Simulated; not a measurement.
# Au2Tl4S8, PBE: a self-consistent calculation at fixed positions

Program: an electronic-structure code (development build), plane waves with its own PAW datasets. The cell is a known structure type with other elements put in, at an estimated volume. It was generated, and needn't be a real material.

## Input

Lengths are in Å, energies in eV and positions fractional. Keys for the starting density, mixing and convergence are left out.

```yaml
crystal:
  lattice:
    - [0.0, 3.97051, 0.0]
    - [6.928834, -1.985255, 0.0]
    - [-0.448844, 1.985255, -12.049765]
  atoms:
    - { symbol: Au, position: [0.0, 0.0, 0.0] }
    - { symbol: Au, position: [0.0, 0.5, 0.5] }
    - { symbol: Tl, position: [0.226, 0.0841, 0.6321] }
    - { symbol: Tl, position: [0.774, 0.9159, 0.3679] }
    - { symbol: Tl, position: [0.3499, 0.5619, 0.8621] }
    - { symbol: Tl, position: [0.6501, 0.4381, 0.1379] }
    - { symbol: S, position: [0.6859, 0.307, 0.9352] }
    - { symbol: S, position: [0.3141, 0.693, 0.0648] }
    - { symbol: S, position: [0.9991, 0.8281, 0.8299] }
    - { symbol: S, position: [0.0009, 0.1719, 0.1701] }
    - { symbol: S, position: [0.6244, 0.8208, 0.572] }
    - { symbol: S, position: [0.3756, 0.1792, 0.428] }
    - { symbol: S, position: [0.8432, 0.3621, 0.6757] }
    - { symbol: S, position: [0.1568, 0.6379, 0.3243] }
kpoints:
  mp_grid: { grid: [5, 3, 2], shift: [0.5, 0.5, 0.0] }
magnetization:
  spin_polarized: false
scf:
  occupations: { method: gaussian, width: 0.0118 }
  lower_state_search: "off"
hamiltonian:
  pseudopotentials: { kind: paw }
  xc: pbe
total_charge: -1
basis:
  ecutwfc: 420
```

## Result

- Free energy: -79282.3662 eV per cell, -5663.0262 eV per atom (its zero depends on the PAW datasets)
- Energy extrapolated to zero smearing: -79282.3657 eV per cell
- Valence electrons: 139
- k-points at the start of the run: 16
- Spin: not polarised

Electrons near each atom are the smooth valence density's integral over a sphere (radii in Å: Au 1.40, Tl 1.40, S 1.32). The spheres may overlap, only waves up to 11 Å⁻¹ are summed, and the values aren't ionic charges.

| Atom | Electrons |
|---|---|
| Au 1 | 17.85 |
| Au 2 | 17.83 |
| Tl 3 | 11.23 |
| Tl 4 | 11.23 |
| Tl 5 | 11.23 |
| Tl 6 | 11.23 |
| S 7 | 5.20 |
| S 8 | 5.20 |
| S 9 | 5.29 |
| S 10 | 5.29 |
| S 11 | 5.21 |
| S 12 | 5.21 |
| S 13 | 5.27 |
| S 14 | 5.27 |

Long-wave Fourier components of the smooth valence density, as its integral over the cell times exp(-iG·r), in electrons:

| h k l | d, Å | Re | Im |
|---|---|---|---|
| 0 0 1 | 12.050 | -0.12 | 0.00 |
| 0 1 0 | 6.924 | -2.39 | 0.00 |
| 0 1 -1 | 6.102 | 5.26 | 0.00 |
| 0 0 2 | 6.025 | 29.7 | 0.00 |
| 0 1 1 | 5.909 | 6.57 | 0.00 |
| 0 1 -2 | 4.631 | 19.2 | 0.00 |
| 0 1 2 | 4.464 | -13.4 | 0.00 |
| 0 0 3 | 4.017 | -0.17 | 0.00 |
| 1 0 0 | 3.776 | 23.3 | 0.00 |
| 1 -1 1 | 3.776 | 23.3 | 0.00 |
| 1 0 1 | 3.764 | 8.02 | 0.00 |
| 1 -1 0 | 3.764 | 8.02 | 0.00 |
| 0 1 -3 | 3.532 | 40.1 | 0.00 |
| 0 2 0 | 3.462 | 31.5 | 0.00 |

This state isn't known to be the ground state.
